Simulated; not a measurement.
# KLa3F8, r2SCAN: a self-consistent calculation at fixed positions

Program: an electronic-structure code (development build), plane waves with its own PAW datasets. The cell is a known structure type with other elements put in, then strained and with its atoms displaced. It was generated, and needn't be a real material.

## Input

Lengths are in Å, energies in eV and positions fractional. Keys for the starting density, mixing and convergence are left out.

```yaml
crystal:
  lattice:
    - [-0.022406, 5.998412, -0.002591]
    - [5.973228, -0.022406, -0.010003]
    - [2.9854, 2.99059, -5.957311]
  atoms:
    - { symbol: K, position: [0.989495, 0.038566, 0.004926] }
    - { symbol: La, position: [0.746563, 0.267545, 0.481461] }
    - { symbol: La, position: [0.263629, 0.695703, 0.534148] }
    - { symbol: F, position: [0.370592, 0.392835, 0.765095] }
    - { symbol: F, position: [0.29357, 0.882601, 0.807202] }
    - { symbol: F, position: [0.895667, 0.875802, 0.78596] }
    - { symbol: F, position: [0.896995, 0.34792, 0.736713] }
    - { symbol: F, position: [0.638829, 0.123114, 0.250012] }
    - { symbol: F, position: [0.644219, 0.689988, 0.231225] }
    - { symbol: F, position: [0.140956, 0.68731, 0.202559] }
    - { symbol: F, position: [0.087779, 0.128341, 0.239802] }
    - { symbol: La, position: [0.447551, 0.49739, 0.039563] }
kpoints:
  mp_grid: { grid: [4, 4, 3], shift: [0.5, 0.0, 0.5] }
magnetization:
  spin_polarized: false
scf:
  occupations: { method: fermi_dirac }
  lower_state_search: "off"
hamiltonian:
  pseudopotentials: { kind: paw }
  xc: r2scan
basis:
  ecutwfc: 500
```

## Result

- Free energy: -26834.3501 eV per cell, -2236.1958 eV per atom (its zero depends on the PAW datasets)
- Energy extrapolated to zero smearing: -26834.2640 eV per cell
- Valence electrons: 98
- k-points at the start of the run: 24
- Spin: not polarised

Electrons near each atom are the smooth valence density's integral over a sphere (radii in Å: K 1.40, La 1.40, F 0.96). The spheres may overlap, only waves up to 11 Å⁻¹ are summed, and the values aren't ionic charges.

| Atom | Electrons |
|---|---|
| K 1 | 8.14 |
| La 2 | 8.06 |
| La 3 | 8.11 |
| F 4 | 6.77 |
| F 5 | 6.71 |
| F 6 | 6.69 |
| F 7 | 6.73 |
| F 8 | 6.73 |
| F 9 | 6.73 |
| F 10 | 6.73 |
| F 11 | 6.74 |
| La 12 | 8.09 |

Long-wave Fourier components of the smooth valence density, as its integral over the cell times exp(-iG·r), in electrons:

| h k l | d, Å | Re | Im |
|---|---|---|---|
| 0 0 1 | 5.951 | 6.49 | -1.71 |
| 1 0 1 | 5.358 | 8.53 | -0.79 |
| 1 0 0 | 5.355 | 5.09 | -3.46 |
| 0 1 1 | 5.346 | 5.82 | 0.72 |
| 0 1 0 | 5.331 | 1.29 | 0.18 |
| 1 -1 0 | 4.248 | 1.65 | 6.59 |
| 1 1 1 | 4.217 | 1.61 | 2.61 |
| 1 -1 -1 | 3.461 | 16.1 | 0.89 |
| 1 -1 1 | 3.455 | 22.3 | -0.28 |
| 1 1 2 | 3.445 | 15.4 | -1.85 |
| 1 1 0 | 3.436 | 25.5 | 2.28 |
| 1 0 2 | 3.310 | -5.13 | -1.74 |
| 0 1 2 | 3.310 | -1.92 | 6.02 |
| 1 0 -1 | 3.308 | -2.65 | -7.31 |

This state isn't known to be the ground state.
